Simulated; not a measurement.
# In2Li2O4, PBE: a self-consistent calculation at fixed positions

Program: an electronic-structure code (development build), plane waves with its own PAW datasets. The cell is strained, with displaced atoms. It was generated, and needn't be a real material.

## Input

Lengths are in Å, energies in eV and positions fractional. Keys for the starting density, mixing and convergence are left out.

```yaml
crystal:
  lattice:
    - [0.033215, 4.438194, -0.022378]
    - [4.349148, 0.033215, -0.035234]
    - [2.228798, 2.259595, -4.74163]
  atoms:
    - { symbol: In, position: [0.957425, 0.951629, 0.047307] }
    - { symbol: In, position: [0.760334, 0.225249, 0.520467] }
    - { symbol: Li, position: [0.51675, 0.470348, 0.024948] }
    - { symbol: Li, position: [0.210796, 0.736892, 0.507665] }
    - { symbol: O, position: [0.224742, 0.238932, 0.497258] }
    - { symbol: O, position: [0.939808, 0.47012, 0.012609] }
    - { symbol: O, position: [0.537119, 0.965309, 0.004382] }
    - { symbol: O, position: [0.775546, 0.786248, 0.480003] }
kpoints:
  mp_grid: { grid: [5, 5, 4], shift: [0.0, 0.0, 0.5] }
magnetization:
  spin_polarized: false
scf:
  occupations: { method: fermi_dirac, width: 0.0115 }
  lower_state_search: "off"
hamiltonian:
  pseudopotentials: { kind: paw }
  xc: pbe
basis:
  ecutwfc: 420
```

## Result

- Free energy: -13877.0693 eV per cell, -1734.6337 eV per atom (its zero depends on the PAW datasets)
- Energy extrapolated to zero smearing: -13877.0693 eV per cell
- Valence electrons: 56
- k-points at the start of the run: 50
- Spin: not polarised

Electrons near each atom are the smooth valence density's integral over a sphere (radii in Å: In 1.40, Li 1.40, O 0.95). The spheres may overlap, only waves up to 11 Å⁻¹ are summed, and the values aren't ionic charges.

| Atom | Electrons |
|---|---|
| In 1 | 11.75 |
| In 2 | 11.68 |
| Li 3 | 3.34 |
| Li 4 | 3.06 |
| O 5 | 5.64 |
| O 6 | 5.65 |
| O 7 | 5.68 |
| O 8 | 5.73 |

Long-wave Fourier components of the smooth valence density, as the integral over the cell of the density times exp(-iG·r), in electrons:

| h k l | d, Å | Re | Im |
|---|---|---|---|
| 0 0 1 | 4.712 | -0.34 | -3.27 |
| 1 0 1 | 4.030 | 3.72 | -3.72 |
| 1 0 0 | 4.000 | 9.24 | 12.8 |
| 0 1 1 | 3.973 | 5.72 | 7.41 |
| 0 1 0 | 3.925 | 9.24 | -4.49 |
| 1 1 1 | 3.129 | 0.04 | -0.36 |
| 1 -1 0 | 3.083 | 0.65 | 2.37 |
| 1 1 2 | 2.629 | 0.68 | -3.14 |
| 1 -1 -1 | 2.585 | 0.64 | 1.76 |
| 1 1 0 | 2.585 | 0.29 | 3.36 |
| 1 0 2 | 2.576 | 7.40 | 5.19 |
| 1 -1 1 | 2.575 | 0.01 | -4.73 |
| 0 1 2 | 2.566 | 4.13 | -5.78 |
| 1 0 -1 | 2.552 | 1.60 | 1.27 |

This state isn't known to be the ground state.
